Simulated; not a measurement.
# Tm2Ga6, r2SCAN: a self-consistent calculation at fixed positions

Program: an electronic-structure code (development build), plane waves with its own PAW datasets. The cell is a slab in vacuum. It was generated, and needn't be a real material.

## Input

Lengths are in Å, energies in eV and positions fractional. Keys for the starting density, mixing and convergence are left out.

```yaml
crystal:
  lattice:
    - [4.187077, 0.0, 0.0]
    - [5.9e-05, -4.12942, 0.0]
    - [0.0, 0.0, 21.12357]
  atoms:
    - { symbol: Tm, position: [0.006987, 0.015992, 0.142322] }
    - { symbol: Tm, position: [0.952565, 0.988893, 0.337607] }
    - { symbol: Ga, position: [0.514175, 0.469098, 0.141521] }
    - { symbol: Ga, position: [0.513662, 0.47267, 0.350522] }
    - { symbol: Ga, position: [0.480371, 0.994042, 0.052715] }
    - { symbol: Ga, position: [0.500731, 0.018783, 0.240638] }
    - { symbol: Ga, position: [0.993483, 0.49828, 0.050304] }
    - { symbol: Ga, position: [0.051368, 0.522448, 0.244905] }
kpoints:
  mp_grid: { grid: [4, 4, 1], shift: [0.0, 0.5, 0.0] }
magnetization:
  spin_polarized: false
scf:
  occupations: { method: fermi_dirac }
  lower_state_search: "off"
hamiltonian:
  pseudopotentials: { kind: paw }
  xc: r2scan
basis:
  ecutwfc: 500
```

## Result

- Free energy: -48586.3996 eV per cell, -6073.2999 eV per atom (its zero depends on the PAW datasets)
- Energy extrapolated to zero smearing: -48586.0886 eV per cell
- Valence electrons: 124
- k-points at the start of the run: 8
- Spin: not polarised

Electrons near each atom are the smooth valence density's integral over a sphere (radii in Å: Tm 1.40, Ga 1.40). The spheres may overlap, only waves up to 11 Å⁻¹ are summed, and the values aren't ionic charges.

| Atom | Electrons |
|---|---|
| Tm 1 | 21.13 |
| Tm 2 | 20.98 |
| Ga 3 | 12.12 |
| Ga 4 | 11.97 |
| Ga 5 | 11.91 |
| Ga 6 | 12.06 |
| Ga 7 | 11.89 |
| Ga 8 | 12.06 |

Long-wave Fourier components of the smooth valence density, as its integral over the cell times exp(-iG·r), in electrons:

| h k l | d, Å | Re | Im |
|---|---|---|---|
| 0 0 1 | 21.124 | 28.5 | -91.5 |
| 0 0 2 | 10.562 | -26.2 | -19.6 |
| 0 0 3 | 7.041 | 13.1 | -16.3 |
| 0 0 4 | 5.281 | -20.9 | -27.4 |
| 0 0 5 | 4.225 | -10.6 | 14.3 |
| 1 0 0 | 4.187 | 14.5 | 2.31 |
| 0 1 0 | 4.129 | 15.9 | -3.90 |
| 1 0 1 | 4.107 | 3.75 | -16.2 |
| 1 0 -1 | 4.107 | 0.01 | 7.79 |
| 0 1 1 | 4.053 | -1.19 | -15.3 |
| 0 1 -1 | 4.053 | 4.90 | 11.7 |
| 1 0 2 | 3.892 | -12.0 | -1.46 |
| 1 0 -2 | 3.892 | 0.39 | 1.18 |
| 0 1 2 | 3.846 | -10.0 | -1.45 |

This state isn't known to be the ground state.
